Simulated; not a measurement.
# C2Cl2O4Bi2, r2SCAN: a self-consistent calculation at fixed positions

Program: an electronic-structure code (development build), plane waves with its own PAW datasets. The cell is a known structure type with other elements put in, at an estimated volume. It was generated, and needn't be a real material.

## Input

Lengths are in Å, energies in eV and positions fractional. Keys for the starting density, mixing and convergence are left out.

```yaml
crystal:
  lattice:
    - [2.946898, 2.912325, 0.0]
    - [2.946898, -2.912325, 0.0]
    - [0.85227, 0.0, -9.307248]
  atoms:
    - { symbol: C, position: [0.633, 0.367, 0.5] }
    - { symbol: C, position: [0.367, 0.633, 0.5] }
    - { symbol: Cl, position: [0.273, 0.273, 0.8811] }
    - { symbol: Cl, position: [0.727, 0.727, 0.1189] }
    - { symbol: O, position: [0.788, 0.328, 0.6109] }
    - { symbol: O, position: [0.672, 0.212, 0.3891] }
    - { symbol: O, position: [0.212, 0.672, 0.3891] }
    - { symbol: O, position: [0.328, 0.788, 0.6109] }
    - { symbol: Bi, position: [0.7732, 0.7732, 0.777] }
    - { symbol: Bi, position: [0.2268, 0.2268, 0.223] }
kpoints:
  mp_grid: { grid: [4, 4, 2], shift: [0.5, 0.5, 0.5] }
magnetization:
  spin_polarized: false
scf:
  occupations: { method: fermi_dirac, width: 0.0258 }
  lower_state_search: "off"
hamiltonian:
  pseudopotentials: { kind: paw }
  xc: r2scan
basis:
  ecutwfc: 500
```

## Result

- Free energy: -29765.1634 eV per cell, -2976.5163 eV per atom (its zero depends on the PAW datasets)
- Energy extrapolated to zero smearing: -29765.1571 eV per cell
- Valence electrons: 76
- k-points at the start of the run: 10
- Spin: not polarised

Electrons near each atom are the smooth valence density's integral over a sphere (radii in Å: C 1.06, Cl 1.28, O 0.95, Bi 1.40). The spheres may overlap, only waves up to 11 Å⁻¹ are summed, and the values aren't ionic charges.

| Atom | Electrons |
|---|---|
| C 1 | 5.65 |
| C 2 | 5.65 |
| Cl 3 | 6.18 |
| Cl 4 | 6.18 |
| O 5 | 5.98 |
| O 6 | 5.98 |
| O 7 | 5.98 |
| O 8 | 5.98 |
| Bi 9 | 12.46 |
| Bi 10 | 12.46 |

Long-wave Fourier components of the smooth valence density, as its integral over the cell times exp(-iG·r), in electrons:

| h k l | d, Å | Re | Im |
|---|---|---|---|
| 0 0 1 | 9.307 | -11.1 | 0.00 |
| 0 0 2 | 4.654 | -10.1 | 0.00 |
| 1 0 0 | 4.134 | -4.62 | 0.00 |
| 0 1 0 | 4.134 | -4.62 | 0.00 |
| 1 0 1 | 3.872 | -8.38 | 0.00 |
| 0 1 1 | 3.872 | -8.38 | 0.00 |
| 1 0 -1 | 3.691 | 17.5 | 0.00 |
| 0 1 -1 | 3.691 | 17.5 | 0.00 |
| 1 0 2 | 3.194 | -3.06 | 0.00 |
| 0 1 2 | 3.194 | -3.06 | 0.00 |
| 0 0 3 | 3.102 | -7.70 | 0.00 |
| 0 1 -2 | 2.997 | -7.89 | 0.00 |
| 1 0 -2 | 2.997 | -7.89 | 0.00 |
| 1 1 0 | 2.935 | -3.83 | 0.00 |

This state isn't known to be the ground state.
